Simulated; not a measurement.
# SnO3Ca, PBE: a self-consistent calculation at fixed positions

Program: an electronic-structure code (development build), plane waves with its own PAW datasets. The cell matches entry 1541988 of the Crystallography Open Database, at 1.043 times its volume per atom.

## Input

Lengths are in Å, energies in eV and positions fractional. Keys for the starting density, mixing and convergence are left out.

```yaml
crystal:
  lattice:
    - [3.85388786, 0.0, 0.0]
    - [0.0, 3.85388786, 0.0]
    - [0.0, 0.0, 3.85388786]
  atoms:
    - { symbol: Sn, position: [0.0, 0.0, 0.0] }
    - { symbol: O, position: [0.0, 0.5, 0.5] }
    - { symbol: O, position: [0.5, 0.0, 0.5] }
    - { symbol: O, position: [0.5, 0.5, 0.0] }
    - { symbol: Ca, position: [0.5, 0.5, 0.5] }
kpoints:
  mp_grid: { grid: [5, 5, 5], shift: [0.5, 0.5, 0.5] }
magnetization:
  spin_polarized: false
scf:
  occupations: { method: fermi_dirac }
  lower_state_search: "off"
hamiltonian:
  pseudopotentials: { kind: paw }
  xc: pbe
basis:
  ecutwfc: 420
```

## Result

- Free energy: -9537.2573 eV per cell, -1907.4515 eV per atom (its zero depends on the PAW datasets)
- Energy extrapolated to zero smearing: -9537.1507 eV per cell
- Valence electrons: 42
- k-points at the start of the run: 10
- Spin: not polarised

Electrons near each atom are the smooth valence density's integral over a sphere (radii in Å: Sn 1.40, O 0.95, Ca 1.40). The spheres may overlap, only waves up to 11 Å⁻¹ are summed, and the values aren't ionic charges.

| Atom | Electrons |
|---|---|
| Sn 1 | 11.84 |
| O 2 | 5.64 |
| O 3 | 5.64 |
| O 4 | 5.64 |
| Ca 5 | 10.60 |

Long-wave Fourier components of the smooth valence density, as the integral over the cell of the density times exp(-iG·r), in electrons:

| h k l | d, Å | Re | Im |
|---|---|---|---|
| 0 0 1 | 3.854 | -2.37 | 0.00 |
| 0 1 0 | 3.854 | -2.37 | 0.00 |
| 1 0 0 | 3.854 | -2.37 | 0.00 |
| 0 1 1 | 2.725 | 8.50 | 0.00 |
| 0 1 -1 | 2.725 | 8.50 | 0.00 |
| 1 0 1 | 2.725 | 8.50 | 0.00 |
| 1 0 -1 | 2.725 | 8.50 | 0.00 |
| 1 1 0 | 2.725 | 8.50 | 0.00 |
| 1 -1 0 | 2.725 | 8.50 | 0.00 |
| 1 1 1 | 2.225 | 12.1 | 0.00 |
| 1 1 -1 | 2.225 | 12.1 | 0.00 |
| 1 -1 1 | 2.225 | 12.1 | 0.00 |
| 1 -1 -1 | 2.225 | 12.1 | 0.00 |
| 0 0 2 | 1.927 | 17.0 | 0.00 |

This state isn't known to be the ground state.
